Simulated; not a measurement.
# Os2Si2Pr, r2SCAN: a self-consistent calculation at fixed positions

Program: an electronic-structure code (development build), plane waves with its own PAW datasets. The cell is a known structure type with other elements put in, at an estimated volume. It was generated, and needn't be a real material.

## Input

Lengths are in Å, energies in eV and positions fractional. Keys for the starting density, mixing and convergence are left out.

```yaml
crystal:
  lattice:
    - [0.0, 4.222379, 0.0]
    - [4.222379, 0.0, 0.0]
    - [2.11119, 2.11119, -4.992869]
  atoms:
    - { symbol: Os, position: [0.75, 0.25, 0.5] }
    - { symbol: Os, position: [0.25, 0.75, 0.5] }
    - { symbol: Si, position: [0.375, 0.375, 0.25] }
    - { symbol: Si, position: [0.625, 0.625, 0.75] }
    - { symbol: Pr, position: [0.0, 0.0, 0.0] }
kpoints:
  mp_grid: { grid: [5, 5, 4], shift: [0.0, 0.0, 0.0] }
magnetization:
  spin_polarized: false
scf:
  occupations: { method: tetrahedron }
  lower_state_search: standard
hamiltonian:
  pseudopotentials: { kind: paw }
  xc: r2scan
basis:
  ecutwfc: 500
```

## Result

- Free energy: -31024.4990 eV per cell, -6204.8998 eV per atom (its zero depends on the PAW datasets)
- Valence electrons: 53
- k-points at the start of the run: 33
- Spin: not polarised

Electrons near each atom are the smooth valence density's integral over a sphere (radii in Å: Os 1.40, Si 1.40, Pr 1.40). The spheres may overlap, only waves up to 11 Å⁻¹ are summed, and the values aren't ionic charges.

| Atom | Electrons |
|---|---|
| Os 1 | 15.00 |
| Os 2 | 15.00 |
| Si 3 | 3.90 |
| Si 4 | 3.90 |
| Pr 5 | 10.36 |

Long-wave Fourier components of the smooth valence density, as its integral over the cell times exp(-iG·r), in electrons:

| h k l | d, Å | Re | Im |
|---|---|---|---|
| 0 0 1 | 4.993 | -16.7 | 0.00 |
| 0 1 1 | 3.889 | 4.91 | 0.00 |
| 1 0 1 | 3.889 | 4.91 | 0.00 |
| 0 1 0 | 3.889 | 4.91 | 0.00 |
| 1 0 0 | 3.889 | 4.91 | 0.00 |
| 1 1 1 | 2.986 | -10.5 | 0.00 |
| 1 -1 0 | 2.986 | -10.5 | 0.00 |
| 0 1 2 | 2.614 | 5.36 | 0.00 |
| 0 1 -1 | 2.614 | 5.36 | 0.00 |
| 1 0 2 | 2.614 | 5.36 | 0.00 |
| 1 0 -1 | 2.614 | 5.36 | 0.00 |
| 1 1 0 | 2.562 | 19.3 | 0.00 |
| 1 1 2 | 2.562 | 19.3 | 0.00 |
| 1 -1 1 | 2.562 | 19.3 | 0.00 |

This state isn't known to be the ground state.
